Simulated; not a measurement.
# Ho4In2Ge4, PBE: a self-consistent calculation at fixed positions

Program: an electronic-structure code (development build), plane waves with its own PAW datasets. The cell is strained, with displaced atoms. It was generated, and needn't be a real material.

## Input

Lengths are in Å, energies in eV and positions fractional. Keys for the starting density, mixing and convergence are left out.

```yaml
crystal:
  lattice:
    - [7.312202, 0.066915, -0.118167]
    - [0.066915, 7.539919, -0.185559]
    - [-0.067747, -0.106385, 4.148198]
  atoms:
    - { symbol: Ho, position: [0.167812, 0.678095, 0.466117] }
    - { symbol: Ho, position: [0.297078, 0.172019, 0.449915] }
    - { symbol: Ho, position: [0.795175, 0.275603, 0.456959] }
    - { symbol: Ho, position: [0.704103, 0.848397, 0.489895] }
    - { symbol: In, position: [0.989683, 0.966427, 0.054541] }
    - { symbol: In, position: [0.487987, 0.481314, 0.974172] }
    - { symbol: Ge, position: [0.370544, 0.85672, 0.021782] }
    - { symbol: Ge, position: [0.11107, 0.38739, 0.967226] }
    - { symbol: Ge, position: [0.615936, 0.147196, 0.968602] }
    - { symbol: Ge, position: [0.857937, 0.650332, 0.041166] }
kpoints:
  mp_grid: { grid: [3, 3, 4], shift: [0.0, 0.5, 0.5] }
magnetization:
  spin_polarized: false
scf:
  occupations: { method: fermi_dirac }
  lower_state_search: "off"
hamiltonian:
  pseudopotentials: { kind: paw }
  xc: pbe
basis:
  ecutwfc: 420
```

## Result

- Free energy: -73648.1095 eV per cell, -7364.8109 eV per atom (its zero depends on the PAW datasets)
- Energy extrapolated to zero smearing: -73646.7718 eV per cell
- Valence electrons: 166
- k-points at the start of the run: 18
- Spin: not polarised

Electrons near each atom are the smooth valence density's integral over a sphere (radii in Å: Ho 1.40, In 1.40, Ge 1.40). The spheres may overlap, only waves up to 11 Å⁻¹ are summed, and the values aren't ionic charges.

| Atom | Electrons |
|---|---|
| Ho 1 | 19.00 |
| Ho 2 | 18.96 |
| Ho 3 | 19.10 |
| Ho 4 | 19.08 |
| In 5 | 11.65 |
| In 6 | 11.47 |
| Ge 7 | 12.93 |
| Ge 8 | 12.94 |
| Ge 9 | 13.17 |
| Ge 10 | 13.10 |

Long-wave Fourier components of the smooth valence density, as its integral over the cell times exp(-iG·r), in electrons:

| h k l | d, Å | Re | Im |
|---|---|---|---|
| 0 1 0 | 7.532 | 6.97 | 0.01 |
| 1 0 0 | 7.309 | 3.30 | 2.64 |
| 1 1 0 | 5.290 | -9.13 | 14.9 |
| 1 -1 0 | 5.202 | -13.7 | -0.57 |
| 0 0 1 | 4.143 | -0.70 | -15.5 |
| 0 2 0 | 3.766 | -28.4 | 0.78 |
| 0 1 -1 | 3.709 | -11.3 | 8.53 |
| 2 0 0 | 3.654 | -28.6 | -2.33 |
| 1 0 -1 | 3.654 | -2.81 | 4.73 |
| 0 1 1 | 3.556 | -5.58 | -1.05 |
| 1 0 1 | 3.556 | -4.91 | -7.34 |
| 1 2 0 | 3.371 | -13.2 | -7.29 |
| 1 1 -1 | 3.357 | 6.87 | -2.86 |
| 1 -2 0 | 3.325 | 8.73 | -5.04 |

This state isn't known to be the ground state.
